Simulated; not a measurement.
# SiCd3La, r2SCAN: a self-consistent calculation at fixed positions

Program: an electronic-structure code (development build), plane waves with its own PAW datasets. The cell is a known structure type with other elements put in, then strained and with its atoms displaced. It was generated, and needn't be a real material.

## Input

Lengths are in Å, energies in eV and positions fractional. Keys for the starting density, mixing and convergence are left out.

```yaml
crystal:
  lattice:
    - [4.876209, 0.044989, 0.092622]
    - [0.044989, 4.602753, -0.042622]
    - [0.092622, -0.042622, 4.714336]
  atoms:
    - { symbol: Si, position: [0.494655, 0.58219, 0.480121] }
    - { symbol: Cd, position: [0.960139, 0.585424, 0.559667] }
    - { symbol: Cd, position: [0.48273, 0.009036, 0.43907] }
    - { symbol: Cd, position: [0.478173, 0.541135, 0.012584] }
    - { symbol: La, position: [0.03272, 0.94836, 0.022881] }
kpoints:
  mp_grid: { grid: [4, 4, 4], shift: [0.0, 0.0, 0.5] }
magnetization:
  spin_polarized: false
scf:
  occupations: { method: fermi_dirac }
  lower_state_search: "off"
hamiltonian:
  pseudopotentials: { kind: paw }
  xc: r2scan
basis:
  ecutwfc: 500
```

## Result

- Free energy: -31703.3834 eV per cell, -6340.6767 eV per atom (its zero depends on the PAW datasets)
- Energy extrapolated to zero smearing: -31703.3449 eV per cell
- Valence electrons: 75
- k-points at the start of the run: 32
- Spin: not polarised

Electrons near each atom are the smooth valence density's integral over a sphere (radii in Å: Si 1.40, Cd 1.40, La 1.40). The spheres may overlap, only waves up to 11 Å⁻¹ are summed, and the values aren't ionic charges.

| Atom | Electrons |
|---|---|
| Si 1 | 4.64 |
| Cd 2 | 19.12 |
| Cd 3 | 19.31 |
| Cd 4 | 19.18 |
| La 5 | 8.35 |

Long-wave Fourier components of the smooth valence density, as its integral over the cell times exp(-iG·r), in electrons:

| h k l | d, Å | Re | Im |
|---|---|---|---|
| 1 0 0 | 4.873 | -12.7 | -1.54 |
| 0 0 1 | 4.711 | -9.92 | -2.74 |
| 0 1 0 | 4.601 | -9.39 | 15.2 |
| 1 0 1 | 3.455 | -10.1 | 6.44 |
| 1 1 0 | 3.379 | -7.98 | 1.45 |
| 0 1 -1 | 3.323 | -7.71 | 7.61 |
| 1 0 -1 | 3.323 | -5.76 | -15.8 |
| 1 -1 0 | 3.313 | -5.87 | -8.61 |
| 0 1 1 | 3.261 | -12.5 | -10.8 |
| 1 1 1 | 2.763 | 36.4 | -4.74 |
| 1 -1 1 | 2.763 | 36.4 | 13.0 |
| 1 1 -1 | 2.729 | 39.4 | -2.10 |
| 1 -1 -1 | 2.661 | 29.9 | 12.8 |
| 2 0 0 | 2.436 | 34.9 | 9.99 |

This state isn't known to be the ground state.
